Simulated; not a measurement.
# TiF3Hg, a composed functional: a self-consistent calculation at fixed positions

Program: an electronic-structure code (development build), plane waves with its own PAW datasets. The cell is a known structure type with other elements put in, at an estimated volume. It was generated, and needn't be a real material.

## Input

Lengths are in Å, energies in eV and positions fractional. Keys for the starting density, mixing and convergence are left out.

```yaml
crystal:
  lattice:
    - [4.231954, 0.0, 0.0]
    - [0.0, 4.231954, 0.0]
    - [0.0, 0.0, 4.231954]
  atoms:
    - { symbol: Ti, position: [0.0, 0.0, 0.0] }
    - { symbol: F, position: [0.5, 0.0, 0.0] }
    - { symbol: F, position: [0.0, 0.5, 0.0] }
    - { symbol: F, position: [0.0, 0.0, 0.5] }
    - { symbol: Hg, position: [0.5, 0.5, 0.5] }
kpoints:
  mp_grid: { grid: [3, 3, 3], shift: [0, 0, 0] }
magnetization:
  spin_polarized: false
scf:
  occupations: { method: fermi_dirac }
hamiltonian:
  pseudopotentials: { kind: paw }
  xc:
    exchange: pbe
    correlation: pbe
    exx: [{ coeff: 0.271, omega: 0.823 }, { coeff: 0.119 }]
basis:
  ecutwfc: 420
```

## Result

The hybrid ran on the mesh above. Its free energy and density were then corrected to a 4×4×4 mesh, by adding the change that a PBE run showed between the two meshes.

- Free energy: -18741.5679 eV per cell, -3748.3136 eV per atom (its zero depends on the PAW datasets)
- Valence electrons: 53
- k-points at the start of the run: 4
- Spin: not polarised

Electrons near each atom are the smooth valence density's integral over a sphere (radii in Å: Ti 1.40, F 0.96, Hg 1.40). The spheres may overlap, only waves up to 11 Å⁻¹ are summed, and the values aren't ionic charges.

| Atom | Electrons |
|---|---|
| Ti 1 | 10.57 |
| F 2 | 6.72 |
| F 3 | 6.72 |
| F 4 | 6.72 |
| Hg 5 | 18.58 |

Long-wave Fourier components of the smooth valence density, as its integral over the cell times exp(-iG·r), in electrons:

| h k l | d, Å | Re | Im |
|---|---|---|---|
| 0 0 1 | 4.232 | -0.79 | 0.00 |
| 0 1 0 | 4.232 | -0.79 | 0.00 |
| 1 0 0 | 4.232 | -0.79 | 0.00 |
| 0 1 1 | 2.992 | 14.1 | 0.00 |
| 0 1 -1 | 2.992 | 14.1 | 0.00 |
| 1 0 1 | 2.992 | 14.1 | 0.00 |
| 1 0 -1 | 2.992 | 14.1 | 0.00 |
| 1 1 0 | 2.992 | 14.1 | 0.00 |
| 1 -1 0 | 2.992 | 14.1 | 0.00 |
| 1 1 1 | 2.443 | -18.7 | 0.00 |
| 1 1 -1 | 2.443 | -18.7 | 0.00 |
| 1 -1 1 | 2.443 | -18.7 | 0.00 |
| 1 -1 -1 | 2.443 | -18.7 | 0.00 |
| 0 0 2 | 2.116 | 26.4 | 0.00 |

This state isn't known to be the ground state.
